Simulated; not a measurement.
# SmO6C3H3, PBE: a self-consistent calculation at fixed positions

Program: an electronic-structure code (development build), plane waves with its own PAW datasets. The cell is strained, with displaced atoms. It was generated, and needn't be a real material.

## Input

Lengths are in Å, energies in eV and positions fractional. Keys for the starting density, mixing and convergence are left out.

```yaml
crystal:
  lattice:
    - [5.328535, 3.100413, 1.349344]
    - [-5.322034, 3.077832, 1.37505]
    - [-0.016305, -6.168735, 1.34058]
  atoms:
    - { symbol: Sm, position: [0.840149, 0.84529, 0.855605] }
    - { symbol: O, position: [0.974659, 0.594439, 0.96995] }
    - { symbol: O, position: [0.962477, 0.955079, 0.55264] }
    - { symbol: O, position: [0.571381, 0.974207, 0.972389] }
    - { symbol: O, position: [0.259495, 0.525103, 0.265173] }
    - { symbol: O, position: [0.226506, 0.218079, 0.474266] }
    - { symbol: O, position: [0.52535, 0.263734, 0.250314] }
    - { symbol: C, position: [0.256811, 0.743959, 0.257266] }
    - { symbol: C, position: [0.206439, 0.205108, 0.670172] }
    - { symbol: C, position: [0.733044, 0.250482, 0.248642] }
    - { symbol: H, position: [0.465618, 0.995542, 0.452741] }
    - { symbol: H, position: [0.485836, 0.481931, 0.005976] }
    - { symbol: H, position: [0.015181, 0.493741, 0.501862] }
kpoints:
  mp_grid: { grid: [5, 5, 5], shift: [0.0, 0.5, 0.0] }
magnetization:
  spin_polarized: false
scf:
  occupations: { method: fermi_dirac }
  lower_state_search: "off"
hamiltonian:
  pseudopotentials: { kind: paw }
  xc: pbe
basis:
  ecutwfc: 420
```

## Result

- Free energy: -12446.0519 eV per cell, -957.3886 eV per atom (its zero depends on the PAW datasets)
- Energy extrapolated to zero smearing: -12445.6878 eV per cell
- Valence electrons: 67
- k-points at the start of the run: 63
- Spin: not polarised

Electrons near each atom are the smooth valence density's integral over a sphere (radii in Å: Sm 1.40, O 0.95, C 1.06, H 0.66). The spheres may overlap, only waves up to 11 Å⁻¹ are summed, and the values aren't ionic charges.

| Atom | Electrons |
|---|---|
| Sm 1 | 13.52 |
| O 2 | 5.93 |
| O 3 | 6.12 |
| O 4 | 6.05 |
| O 5 | 5.75 |
| O 6 | 5.90 |
| O 7 | 5.83 |
| C 8 | 5.14 |
| C 9 | 5.67 |
| C 10 | 5.52 |
| H 11 | 1.08 |
| H 12 | 0.71 |
| H 13 | 0.89 |

Long-wave Fourier components of the smooth valence density, as its integral over the cell times exp(-iG·r), in electrons:

| h k l | d, Å | Re | Im |
|---|---|---|---|
| 1 0 -1 | 5.350 | 9.72 | 1.86 |
| 0 1 -1 | 5.330 | 10.7 | 1.52 |
| 1 -1 0 | 5.325 | 10.2 | -0.97 |
| 0 1 0 | 3.728 | 6.82 | 1.78 |
| 1 0 0 | 3.719 | 5.80 | 0.87 |
| 0 0 1 | 3.716 | 3.95 | -2.35 |
| 1 1 -2 | 3.086 | -5.18 | 1.78 |
| 2 -1 -1 | 3.083 | -4.75 | 2.41 |
| 1 -2 1 | 3.072 | -6.11 | -0.67 |
| 1 1 -1 | 3.062 | -9.14 | 18.0 |
| 1 -1 -1 | 3.056 | -8.81 | -13.7 |
| 1 -1 1 | 3.038 | -9.16 | 13.1 |
| 2 0 -2 | 2.675 | 17.8 | 2.28 |
| 0 2 -2 | 2.665 | 16.0 | -0.42 |

This state isn't known to be the ground state.
